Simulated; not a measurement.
# OH2, BLYP: a self-consistent calculation at fixed positions

Program: an electronic-structure code (development build), plane waves with its own PAW datasets. The system is an isolated atom, molecule or cluster in a periodic box.

## Input

Lengths are in Å, energies in eV and positions fractional. Keys for the starting density, mixing and convergence are left out.

```yaml
crystal:
  lattice:
    - [12.941578, 0.0, 0.0]
    - [0.0, 11.999854, 0.0]
    - [0.0, 0.0, 12.753792]
  atoms:
    - { symbol: O, position: [0.528332113, 0.500163517, 0.472124168] }
    - { symbol: H, position: [0.547548055, 0.487959458, 0.540886174] }
    - { symbol: H, position: [0.452451945, 0.512040542, 0.459113826] }
kpoints:
  mp_grid: { grid: [1, 1, 1], shift: [0.0, 0.0, 0.0] }
magnetization:
  spin_polarized: false
scf:
  occupations: { method: cold, width: 0.1615 }
  lower_state_search: "off"
hamiltonian:
  pseudopotentials: { kind: paw }
  xc: blyp
basis:
  ecutwfc: 420
```

## Result

- Free energy: -600.9609 eV per cell, -200.3203 eV per atom (its zero depends on the PAW datasets)
- Energy extrapolated to zero smearing: -600.9609 eV per cell
- Valence electrons: 8
- k-points at the start of the run: 1
- Spin: not polarised

Electrons near each atom are the smooth valence density's integral over a sphere (radii in Å: O 0.95, H 0.66). The spheres may overlap, only waves up to 11 Å⁻¹ are summed, and the values aren't ionic charges.

| Atom | Electrons |
|---|---|
| O 1 | 5.96 |
| H 2 | 1.16 |
| H 3 | 0.94 |

Long-wave Fourier components of the smooth valence density, as its integral over the cell times exp(-iG·r), in electrons:

| h k l | d, Å | Re | Im |
|---|---|---|---|
| 1 0 0 | 12.942 | -7.67 | 1.15 |
| 0 0 1 | 12.754 | -7.68 | -1.14 |
| 0 1 0 | 12.000 | -7.78 | 0.01 |
| 1 0 1 | 9.084 | 7.50 | -0.01 |
| 1 0 -1 | 9.084 | 7.25 | -2.20 |
| 1 1 0 | 8.799 | 7.48 | -1.13 |
| 1 -1 0 | 8.799 | 7.45 | -1.12 |
| 0 1 1 | 8.740 | 7.49 | 1.10 |
| 0 1 -1 | 8.740 | 7.46 | -1.11 |
| 1 1 1 | 7.243 | -7.33 | 0.02 |
| 1 1 -1 | 7.243 | -7.06 | 2.15 |
| 1 -1 1 | 7.243 | -7.27 | 0.01 |
| 1 -1 -1 | 7.243 | -7.06 | 2.14 |
| 2 0 0 | 6.471 | 6.78 | -2.13 |

This state isn't known to be the ground state.
